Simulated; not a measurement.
# BeNiTe6, PBE: a self-consistent calculation at fixed positions

Program: an electronic-structure code (development build), plane waves with its own PAW datasets. The cell is a known structure type with other elements put in, at an estimated volume. It was generated, and needn't be a real material.

## Input

Lengths are in Å, energies in eV and positions fractional. Keys for the starting density, mixing and convergence are left out.

```yaml
crystal:
  lattice:
    - [3.263882, 5.653207, 0.0]
    - [-3.263882, 5.653207, 0.0]
    - [0.0, -3.7688, 5.84701]
  atoms:
    - { symbol: Be, position: [0.5, 0.5, 0.5] }
    - { symbol: Ni, position: [0.0, 0.0, 0.0] }
    - { symbol: Te, position: [0.239, 0.619, 0.76] }
    - { symbol: Te, position: [0.902, 0.239, 0.76] }
    - { symbol: Te, position: [0.619, 0.902, 0.76] }
    - { symbol: Te, position: [0.761, 0.381, 0.24] }
    - { symbol: Te, position: [0.098, 0.761, 0.24] }
    - { symbol: Te, position: [0.381, 0.098, 0.24] }
kpoints:
  mp_grid: { grid: [4, 4, 3], shift: [0.0, 0.0, 0.0] }
magnetization:
  spin_polarized: false
scf:
  occupations: { method: fermi_dirac }
  lower_state_search: "off"
hamiltonian:
  pseudopotentials: { kind: paw }
  xc: pbe
basis:
  ecutwfc: 420
```

## Result

- Free energy: -47810.3417 eV per cell, -5976.2927 eV per atom (its zero depends on the PAW datasets)
- Energy extrapolated to zero smearing: -47810.2168 eV per cell
- Valence electrons: 116
- k-points at the start of the run: 26
- Spin: not polarised

Electrons near each atom are the smooth valence density's integral over a sphere (radii in Å: Be 1.31, Ni 1.38, Te 1.40). The spheres may overlap, only waves up to 11 Å⁻¹ are summed, and the values aren't ionic charges.

| Atom | Electrons |
|---|---|
| Be 1 | 1.68 |
| Ni 2 | 18.25 |
| Te 3 | 13.99 |
| Te 4 | 13.99 |
| Te 5 | 13.99 |
| Te 6 | 13.99 |
| Te 7 | 13.99 |
| Te 8 | 13.99 |

Long-wave Fourier components of the smooth valence density, as its integral over the cell times exp(-iG·r), in electrons:

| h k l | d, Å | Re | Im |
|---|---|---|---|
| 0 0 1 | 5.847 | 20.2 | 0.00 |
| 1 0 0 | 5.381 | 19.0 | 0.00 |
| 0 1 0 | 5.381 | 19.0 | 0.00 |
| 1 1 -1 | 5.381 | 19.0 | 0.00 |
| 1 0 -1 | 4.752 | 23.7 | 0.00 |
| 0 1 -1 | 4.752 | 23.7 | 0.00 |
| 1 1 0 | 4.752 | 23.7 | 0.00 |
| 1 0 1 | 3.465 | 9.98 | 0.00 |
| 0 1 1 | 3.465 | 9.97 | 0.00 |
| 1 1 -2 | 3.465 | 9.97 | 0.00 |
| 1 -1 0 | 3.264 | -14.3 | 0.00 |
| 2 1 -1 | 3.264 | -14.3 | 0.00 |
| 1 2 -1 | 3.264 | -14.3 | 0.00 |
| 0 1 -2 | 2.981 | 10.9 | 0.00 |

This state isn't known to be the ground state.
